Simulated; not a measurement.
# TeCl2F6, PBEsol: a self-consistent calculation at fixed positions

Program: an electronic-structure code (development build), plane waves with its own PAW datasets. The cell is a known structure type with other elements put in, at an estimated volume. It was generated, and needn't be a real material.

## Input

Lengths are in Å, energies in eV and positions fractional. Keys for the starting density, mixing and convergence are left out.

```yaml
crystal:
  lattice:
    - [0.0, 5.849849, 0.0]
    - [5.849849, 0.0, 0.0]
    - [2.924924, 2.924924, -4.136504]
  atoms:
    - { symbol: Te, position: [0.0, 0.0, 0.0] }
    - { symbol: Cl, position: [0.25, 0.75, 0.5] }
    - { symbol: Cl, position: [0.75, 0.25, 0.5] }
    - { symbol: F, position: [0.25, 0.25, 0.5] }
    - { symbol: F, position: [0.75, 0.75, 0.5] }
    - { symbol: F, position: [0.251, 0.251, 0.0] }
    - { symbol: F, position: [0.251, 0.749, 0.0] }
    - { symbol: F, position: [0.749, 0.749, 0.0] }
    - { symbol: F, position: [0.749, 0.251, 0.0] }
kpoints:
  mp_grid: { grid: [4, 4, 4], shift: [0.0, 0.0, 0.0] }
magnetization:
  spin_polarized: false
scf:
  occupations: { method: tetrahedron }
  lower_state_search: "off"
hamiltonian:
  pseudopotentials: { kind: paw }
  xc: pbesol
basis:
  ecutwfc: 420
```

## Result

- Free energy: -13816.5718 eV per cell, -1535.1746 eV per atom (its zero depends on the PAW datasets)
- Valence electrons: 72
- k-points at the start of the run: 13
- Spin: not polarised

Electrons near each atom are the smooth valence density's integral over a sphere (radii in Å: Te 1.40, Cl 1.28, F 0.96). The spheres may overlap, only waves up to 11 Å⁻¹ are summed, and the values aren't ionic charges.

| Atom | Electrons |
|---|---|
| Te 1 | 13.99 |
| Cl 2 | 5.82 |
| Cl 3 | 5.82 |
| F 4 | 6.56 |
| F 5 | 6.56 |
| F 6 | 6.56 |
| F 7 | 6.56 |
| F 8 | 6.56 |
| F 9 | 6.56 |

Long-wave Fourier components of the smooth valence density, as its integral over the cell times exp(-iG·r), in electrons:

| h k l | d, Å | Re | Im |
|---|---|---|---|
| 0 1 0 | 4.776 | 11.9 | 0.00 |
| 1 0 0 | 4.776 | 11.9 | 0.00 |
| 0 1 1 | 4.776 | 11.9 | 0.00 |
| 1 0 1 | 4.776 | 11.9 | 0.00 |
| 0 0 1 | 4.136 | 13.9 | 0.00 |
| 1 -1 0 | 4.136 | 13.9 | 0.00 |
| 1 1 1 | 4.136 | 13.9 | 0.00 |
| 1 1 0 | 2.925 | 4.70 | 0.00 |
| 1 1 2 | 2.925 | 4.70 | 0.00 |
| 1 -1 1 | 2.925 | 4.70 | 0.00 |
| 1 -1 -1 | 2.925 | 4.70 | 0.00 |
| 0 2 1 | 2.925 | 4.70 | 0.00 |
| 2 0 1 | 2.925 | 4.70 | 0.00 |
| 0 1 2 | 2.494 | 7.62 | 0.00 |

This state isn't known to be the ground state.
